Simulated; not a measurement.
# SrAg4Te2, a composed functional: a self-consistent calculation at fixed positions

Program: an electronic-structure code (development build), plane waves with its own PAW datasets. The cell is disordered. It was generated, and needn't be a real material.

## Input

Lengths are in Å, energies in eV and positions fractional. Keys for the starting density, mixing and convergence are left out.

```yaml
crystal:
  lattice:
    - [5.699417, 0.401086, -0.362069]
    - [-0.214203, 4.979109, 0.197536]
    - [0.792798, -0.072019, 5.998302]
  atoms:
    - { symbol: Sr, position: [0.683873, 0.12472, 0.029073] }
    - { symbol: Ag, position: [0.089363, 0.438974, 0.350452] }
    - { symbol: Ag, position: [0.350199, 0.636688, 0.963688] }
    - { symbol: Ag, position: [0.90534, 0.625244, 0.772091] }
    - { symbol: Ag, position: [0.653016, 0.238412, 0.530543] }
    - { symbol: Te, position: [0.487702, 0.743002, 0.402228] }
    - { symbol: Te, position: [0.204214, 0.062019, 0.684082] }
kpoints:
  mp_grid: { grid: [3, 4, 3], shift: [0.5, 0.5, 0.5] }
magnetization:
  spin_polarized: false
scf:
  occupations: { method: gaussian, width: 0.0145 }
  lower_state_search: "off"
hamiltonian:
  pseudopotentials: { kind: paw }
  xc:
    exchange: { pbe: { weight: 1.0, kappa: 0.812, mu: 0.205 } }
    correlation: pbesol
basis:
  ecutwfc: 420
```

## Result

- Free energy: -47849.7239 eV per cell, -6835.6748 eV per atom (its zero depends on the PAW datasets)
- Energy extrapolated to zero smearing: -47849.7239 eV per cell
- Valence electrons: 118
- k-points at the start of the run: 18
- Spin: not polarised

Electrons near each atom are the smooth valence density's integral over a sphere (radii in Å: Sr 1.40, Ag 1.40, Te 1.40). The spheres may overlap, only waves up to 11 Å⁻¹ are summed, and the values aren't ionic charges.

| Atom | Electrons |
|---|---|
| Sr 1 | 8.09 |
| Ag 2 | 18.04 |
| Ag 3 | 18.06 |
| Ag 4 | 18.06 |
| Ag 5 | 18.14 |
| Te 6 | 14.20 |
| Te 7 | 14.17 |

Long-wave Fourier components of the smooth valence density, as its integral over the cell times exp(-iG·r), in electrons:

| h k l | d, Å | Re | Im |
|---|---|---|---|
| 0 0 1 | 6.036 | -16.8 | 13.4 |
| 1 0 0 | 5.711 | -4.07 | -6.27 |
| 0 1 0 | 4.985 | -19.6 | 4.49 |
| 1 0 1 | 4.293 | -3.97 | 1.57 |
| 1 0 -1 | 4.017 | 3.39 | -15.8 |
| 0 1 1 | 3.882 | -8.26 | 26.2 |
| 0 1 -1 | 3.806 | 1.20 | 10.4 |
| 1 1 0 | 3.800 | -0.58 | -1.12 |
| 1 -1 0 | 3.713 | -25.6 | 8.72 |
| 1 1 1 | 3.305 | 11.8 | 9.31 |
| 1 -1 1 | 3.203 | 38.6 | 15.5 |
| 1 1 -1 | 3.132 | 7.87 | 7.42 |
| 1 -1 -1 | 3.123 | -26.8 | 0.09 |
| 0 0 2 | 3.018 | 8.22 | 16.7 |

This state isn't known to be the ground state.
